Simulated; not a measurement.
# Si2Ag2Sr, PBE: a self-consistent calculation at fixed positions

Program: an electronic-structure code (development build), plane waves with its own PAW datasets. The cell is a known structure type with other elements put in, at an estimated volume. It was generated, and needn't be a real material.

## Input

Lengths are in Å, energies in eV and positions fractional. Keys for the starting density, mixing and convergence are left out.

```yaml
crystal:
  lattice:
    - [0.0, 4.439292, 0.0]
    - [4.439292, 0.0, 0.0]
    - [2.219646, 2.219646, -5.18079]
  atoms:
    - { symbol: Si, position: [0.38, 0.38, 0.24] }
    - { symbol: Si, position: [0.62, 0.62, 0.76] }
    - { symbol: Ag, position: [0.75, 0.25, 0.5] }
    - { symbol: Ag, position: [0.25, 0.75, 0.5] }
    - { symbol: Sr, position: [0.0, 0.0, 0.0] }
kpoints:
  mp_grid: { grid: [5, 5, 4], shift: [0.0, 0.0, 0.5] }
magnetization:
  spin_polarized: false
scf:
  occupations: { method: methfessel_paxton, width: 0.0107 }
  lower_state_search: "off"
hamiltonian:
  pseudopotentials: { kind: paw }
  xc: pbe
basis:
  ecutwfc: 420
```

## Result

- Free energy: -19998.3546 eV per cell, -3999.6709 eV per atom (its zero depends on the PAW datasets)
- Energy extrapolated to zero smearing: -19998.3546 eV per cell
- Valence electrons: 56
- k-points at the start of the run: 30
- Spin: not polarised

Electrons near each atom are the smooth valence density's integral over a sphere (radii in Å: Si 1.40, Ag 1.40, Sr 1.40). The spheres may overlap, only waves up to 11 Å⁻¹ are summed, and the values aren't ionic charges.

| Atom | Electrons |
|---|---|
| Si 1 | 3.33 |
| Si 2 | 3.33 |
| Ag 3 | 18.21 |
| Ag 4 | 18.21 |
| Sr 5 | 8.06 |

Long-wave Fourier components of the smooth valence density, as its integral over the cell times exp(-iG·r), in electrons:

| h k l | d, Å | Re | Im |
|---|---|---|---|
| 0 0 1 | 5.181 | -25.0 | 0.00 |
| 0 1 0 | 4.081 | 3.28 | 0.00 |
| 0 1 1 | 4.081 | 3.27 | 0.00 |
| 1 0 0 | 4.081 | 3.28 | 0.00 |
| 1 0 1 | 4.081 | 3.27 | 0.00 |
| 1 1 1 | 3.139 | -18.8 | 0.00 |
| 1 -1 0 | 3.139 | -18.8 | 0.00 |
| 0 1 2 | 2.726 | 5.02 | 0.00 |
| 0 1 -1 | 2.726 | 5.02 | 0.00 |
| 1 0 2 | 2.726 | 5.02 | 0.00 |
| 1 0 -1 | 2.726 | 5.02 | 0.00 |
| 1 1 0 | 2.685 | 27.1 | 0.00 |
| 1 1 2 | 2.685 | 27.2 | 0.00 |
| 1 -1 1 | 2.685 | 27.1 | 0.00 |

This state isn't known to be the ground state.
